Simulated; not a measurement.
# Sb2Ni2Sm, PBE +U: a self-consistent calculation at fixed positions

Program: an electronic-structure code (development build), plane waves with its own PAW datasets. The cell is a known structure type with other elements put in, at an estimated volume. It was generated, and needn't be a real material.

## Input

Lengths are in Å, energies in eV and positions fractional. Keys for the starting density, mixing and convergence are left out.

```yaml
crystal:
  lattice:
    - [4.4062629, 0.0, 0.0]
    - [-2.20313095, 3.81593884, 0.0]
    - [0.0, 0.0, 7.38555237]
  atoms:
    - { symbol: Sb, position: [0.3333, 0.6667, 0.26], spin: 0.0 }
    - { symbol: Sb, position: [0.6667, 0.3333, 0.74], spin: 0.0 }
    - { symbol: Ni, position: [0.3333, 0.6667, 0.62], spin: 2.0 }
    - { symbol: Ni, position: [0.6667, 0.3333, 0.38], spin: 2.0 }
    - { symbol: Sm, position: [0.0, 0.0, 0.0], spin: 5.0 }
kpoints:
  mp_grid: { grid: [5, 5, 3], shift: [0.0, 0.0, 0.0] }
magnetization:
  spin_polarized: true
scf:
  occupations: { method: fermi_dirac }
hamiltonian:
  pseudopotentials: { kind: paw }
  xc: pbe
  hubbard:
    projectors: all-electron-ortho-atomic
    sites:
      - { species: Ni, l: d, u_eff: 6.11 }
      - { species: Sm, l: f, u_eff: 2.95 }
basis:
  ecutwfc: 420
```

## Result

- Free energy: -32890.0306 eV per cell, -6578.0061 eV per atom (its zero depends on the PAW datasets)
- Energy extrapolated to zero smearing: -32889.9660 eV per cell
- Valence electrons: 82
- k-points at the start of the run: 24
- Spin: collinear
- Total spin moment of the cell: about 7.6 μB

Electrons near each atom are the smooth valence density's integral over a sphere (radii in Å: Sb 1.40, Ni 1.38, Sm 1.40). The spheres may overlap, only waves up to 11 Å⁻¹ are summed, and the values aren't ionic charges. The spin moments are the program's own, from other spheres that don't overlap.

| Atom | Electrons | Spin moment, μB |
|---|---|---|
| Sb 1 | 13.22 | -0.04 |
| Sb 2 | 13.22 | -0.04 |
| Ni 3 | 17.33 | 0.96 |
| Ni 4 | 17.33 | 0.96 |
| Sm 5 | 13.76 | 5.66 |

Long-wave Fourier components of the smooth valence density, as its integral over the cell times exp(-iG·r), in electrons:

| h k l | d, Å | Re | Im |
|---|---|---|---|
| 0 0 1 | 7.386 | -12.5 | 0.00 |
| 0 1 0 | 3.816 | -14.9 | 0.00 |
| 1 0 0 | 3.816 | -14.9 | 0.00 |
| 1 -1 0 | 3.816 | -14.9 | 0.00 |
| 0 0 2 | 3.693 | -8.36 | 0.00 |
| 0 1 1 | 3.390 | 20.6 | 0.00 |
| 0 1 -1 | 3.390 | 20.9 | 0.00 |
| 1 0 1 | 3.390 | 20.9 | 0.00 |
| 1 0 -1 | 3.390 | 20.6 | 0.00 |
| 1 -1 1 | 3.390 | 20.5 | 0.00 |
| 1 -1 -1 | 3.390 | 20.9 | 0.00 |
| 0 1 2 | 2.654 | 35.1 | 0.00 |
| 0 1 -2 | 2.654 | -5.54 | 0.00 |
| 1 0 2 | 2.654 | -5.54 | 0.00 |

This state isn't known to be the ground state. An open f shell has many self-consistent states, and a run often ends in a higher one.
